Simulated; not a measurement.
# RuSe2, r2SCAN: a self-consistent calculation at fixed positions

Program: an electronic-structure code (development build), plane waves with its own PAW datasets. The cell is a known structure type with other elements put in, then strained and with its atoms displaced. It was generated, and needn't be a real material.

## Input

Lengths are in Å, energies in eV and positions fractional. Keys for the starting density, mixing and convergence are left out.

```yaml
crystal:
  lattice:
    - [3.548511, 0.036602, -0.078366]
    - [-1.742557, 3.083613, 0.108948]
    - [-0.108516, 0.111551, 5.199207]
  atoms:
    - { symbol: Ru, position: [0.049562, 0.026168, 0.978391] }
    - { symbol: Se, position: [0.304058, 0.588654, 0.217112] }
    - { symbol: Se, position: [0.666102, 0.373526, 0.738683] }
kpoints:
  mp_grid: { grid: [6, 6, 4], shift: [0.5, 0.0, 0.0] }
magnetization:
  spin_polarized: false
scf:
  occupations: { method: fermi_dirac }
  lower_state_search: "off"
hamiltonian:
  pseudopotentials: { kind: paw }
  xc: r2scan
basis:
  ecutwfc: 500
```

## Result

- Free energy: -16846.9570 eV per cell, -5615.6523 eV per atom (its zero depends on the PAW datasets)
- Energy extrapolated to zero smearing: -16846.9146 eV per cell
- Valence electrons: 48
- k-points at the start of the run: 72
- Spin: not polarised

Electrons near each atom are the smooth valence density's integral over a sphere (radii in Å: Ru 1.40, Se 1.40). The spheres may overlap, only waves up to 11 Å⁻¹ are summed, and the values aren't ionic charges.

| Atom | Electrons |
|---|---|
| Ru 1 | 15.70 |
| Se 2 | 15.38 |
| Se 3 | 15.29 |

Long-wave Fourier components of the smooth valence density, as its integral over the cell times exp(-iG·r), in electrons:

| h k l | d, Å | Re | Im |
|---|---|---|---|
| 0 0 1 | 5.192 | 15.0 | 2.06 |
| 1 0 0 | 3.107 | 0.21 | -3.97 |
| 0 1 0 | 3.099 | -7.33 | -3.72 |
| 1 -1 0 | 3.049 | 4.46 | -1.32 |
| 0 1 1 | 2.715 | 19.9 | 2.66 |
| 1 -1 -1 | 2.700 | -11.2 | 0.80 |
| 1 0 -1 | 2.685 | 25.4 | -4.58 |
| 1 0 1 | 2.648 | -9.74 | -5.84 |
| 0 1 -1 | 2.610 | -5.34 | -2.26 |
| 0 0 2 | 2.596 | -10.6 | -3.08 |
| 1 -1 1 | 2.563 | 26.6 | 2.00 |
| 1 -1 -2 | 2.037 | 7.03 | -2.92 |
| 0 1 2 | 2.035 | 18.3 | 5.86 |
| 1 0 -2 | 2.008 | 13.1 | -4.71 |

This state isn't known to be the ground state.
